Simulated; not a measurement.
# Mo8Mg8, r2SCAN: a self-consistent calculation at fixed positions

Program: an electronic-structure code (development build), plane waves with its own PAW datasets. The cell is a slab in vacuum. It was generated, and needn't be a real material.

## Input

Lengths are in Å, energies in eV and positions fractional. Keys for the starting density, mixing and convergence are left out.

```yaml
crystal:
  lattice:
    - [5.160901, 0.0, 0.0]
    - [-0.202425, -12.307319, 0.0]
    - [0.0, 0.0, 25.28853762]
  atoms:
    - { symbol: Mo, position: [0.243052, 0.878762, 0.33612066] }
    - { symbol: Mo, position: [0.309705, 0.471615, 0.43351413] }
    - { symbol: Mo, position: [0.318457, 0.011196, 0.51878845] }
    - { symbol: Mo, position: [0.284627, 0.554898, 0.59736035] }
    - { symbol: Mo, position: [0.743877, 0.71945, 0.37718824] }
    - { symbol: Mo, position: [0.718796, 0.278193, 0.46741716] }
    - { symbol: Mo, position: [0.868106, 0.844584, 0.54471185] }
    - { symbol: Mo, position: [0.776222, 0.423431, 0.64472879] }
    - { symbol: Mg, position: [0.24772, 0.143374, 0.37484092] }
    - { symbol: Mg, position: [0.327188, 0.730011, 0.48356874] }
    - { symbol: Mg, position: [0.318225, 0.320708, 0.56389762] }
    - { symbol: Mg, position: [0.282744, 0.876032, 0.66387934] }
    - { symbol: Mg, position: [0.782697, 0.445934, 0.34111542] }
    - { symbol: Mg, position: [0.847099, 0.003463, 0.41269397] }
    - { symbol: Mg, position: [0.813133, 0.563329, 0.50492501] }
    - { symbol: Mg, position: [0.80363, 0.145566, 0.60509976] }
kpoints:
  mp_grid: { grid: [4, 2, 1], shift: [0.0, 0.5, 0.0] }
magnetization:
  spin_polarized: false
scf:
  occupations: { method: fermi_dirac }
  lower_state_search: "off"
hamiltonian:
  pseudopotentials: { kind: paw }
  xc: r2scan
efield:
  axis: 3
  dipole_correction: true
basis:
  ecutwfc: 500
```

## Result

- Free energy: -55100.4655 eV per cell, -3443.7791 eV per atom (its zero depends on the PAW datasets)
- Energy extrapolated to zero smearing: -55099.8341 eV per cell
- Valence electrons: 192
- k-points at the start of the run: 4
- Spin: not polarised

Electrons near each atom are the smooth valence density's integral over a sphere (radii in Å: Mo 1.40, Mg 1.40). The spheres may overlap, only waves up to 11 Å⁻¹ are summed, and the values aren't ionic charges.

| Atom | Electrons |
|---|---|
| Mo 1 | 12.04 |
| Mo 2 | 11.99 |
| Mo 3 | 11.96 |
| Mo 4 | 12.03 |
| Mo 5 | 11.96 |
| Mo 6 | 11.98 |
| Mo 7 | 12.01 |
| Mo 8 | 12.05 |
| Mg 9 | 8.61 |
| Mg 10 | 8.63 |
| Mg 11 | 8.64 |
| Mg 12 | 8.57 |
| Mg 13 | 8.57 |
| Mg 14 | 8.62 |
| Mg 15 | 8.61 |
| Mg 16 | 8.55 |

Long-wave Fourier components of the smooth valence density, as its integral over the cell times exp(-iG·r), in electrons:

| h k l | d, Å | Re | Im |
|---|---|---|---|
| 0 0 1 | 25.288 | -153 | -8.42 |
| 0 0 2 | 12.644 | 65.7 | 8.31 |
| 0 1 0 | 12.307 | -7.07 | 8.18 |
| 0 1 1 | 11.066 | 14.3 | -11.7 |
| 0 1 -1 | 11.066 | -1.25 | 3.40 |
| 0 1 2 | 8.819 | -13.0 | 6.28 |
| 0 1 -2 | 8.819 | 4.71 | -11.9 |
| 0 0 3 | 8.430 | 9.44 | 0.38 |
| 0 1 3 | 6.955 | 1.34 | 0.85 |
| 0 1 -3 | 6.955 | -2.57 | 6.20 |
| 0 0 4 | 6.322 | -32.1 | -9.74 |
| 0 2 0 | 6.154 | 16.5 | 22.5 |
| 0 2 1 | 5.979 | -14.8 | -7.49 |
| 0 2 -1 | 5.979 | -8.13 | -16.2 |

This state isn't known to be the ground state.
